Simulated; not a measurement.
# Au2Sr2Sb2, a composed functional: a self-consistent calculation at fixed positions

Program: an electronic-structure code (development build), plane waves with its own PAW datasets. The cell is disordered. It was generated, and needn't be a real material.

## Input

Lengths are in Å, energies in eV and positions fractional. Keys for the starting density, mixing and convergence are left out.

```yaml
crystal:
  lattice:
    - [5.290353, -0.327607, 0.237187]
    - [-0.41794, 5.911089, -1.28585]
    - [0.402914, 0.661082, 5.563416]
  atoms:
    - { symbol: Au, position: [0.297598, 0.171688, 0.185006] }
    - { symbol: Au, position: [0.724185, 0.339001, 0.428839] }
    - { symbol: Sr, position: [0.188992, 0.360129, 0.72436] }
    - { symbol: Sr, position: [0.522274, 0.824576, 0.45465] }
    - { symbol: Sb, position: [0.031136, 0.671443, 0.182584] }
    - { symbol: Sb, position: [0.802929, 0.954611, 0.926427] }
kpoints:
  mp_grid: { grid: [4, 3, 3], shift: [0.0, 0.0, 0.0] }
magnetization:
  spin_polarized: false
scf:
  occupations: { method: fermi_dirac }
  lower_state_search: "off"
hamiltonian:
  pseudopotentials: { kind: paw }
  xc: { exchange: { rpbe: 0.13, pbe: 0.87 }, correlation: pbe }
basis:
  ecutwfc: 420
```

## Result

- Free energy: -46365.6361 eV per cell, -7727.6060 eV per atom (its zero depends on the PAW datasets)
- Energy extrapolated to zero smearing: -46365.5741 eV per cell
- Valence electrons: 88
- k-points at the start of the run: 19
- Spin: not polarised

Electrons near each atom are the smooth valence density's integral over a sphere (radii in Å: Au 1.40, Sr 1.40, Sb 1.40). The spheres may overlap, only waves up to 11 Å⁻¹ are summed, and the values aren't ionic charges.

| Atom | Electrons |
|---|---|
| Au 1 | 17.77 |
| Au 2 | 17.84 |
| Sr 3 | 8.10 |
| Sr 4 | 8.12 |
| Sb 5 | 13.17 |
| Sb 6 | 13.09 |

Long-wave Fourier components of the smooth valence density, as the integral over the cell of the density times exp(-iG·r), in electrons:

| h k l | d, Å | Re | Im |
|---|---|---|---|
| 0 1 0 | 5.983 | 3.81 | -13.0 |
| 0 0 1 | 5.563 | -0.30 | -22.7 |
| 1 0 0 | 5.230 | 4.26 | 4.09 |
| 0 1 -1 | 4.262 | 18.4 | 6.60 |
| 1 -1 0 | 4.216 | -0.34 | -8.16 |
| 1 0 1 | 4.008 | 6.08 | -9.12 |
| 0 1 1 | 3.909 | 11.3 | 9.87 |
| 1 1 0 | 3.708 | -12.1 | 9.37 |
| 1 0 -1 | 3.640 | 19.5 | -10.1 |
| 1 -1 1 | 3.609 | -10.1 | 10.1 |
| 1 -1 -1 | 3.156 | 39.4 | -3.94 |
| 1 1 1 | 3.106 | -14.9 | 23.5 |
| 1 1 -1 | 3.065 | -9.22 | 13.4 |
| 0 2 0 | 2.991 | -12.6 | 6.49 |

This state isn't known to be the ground state.
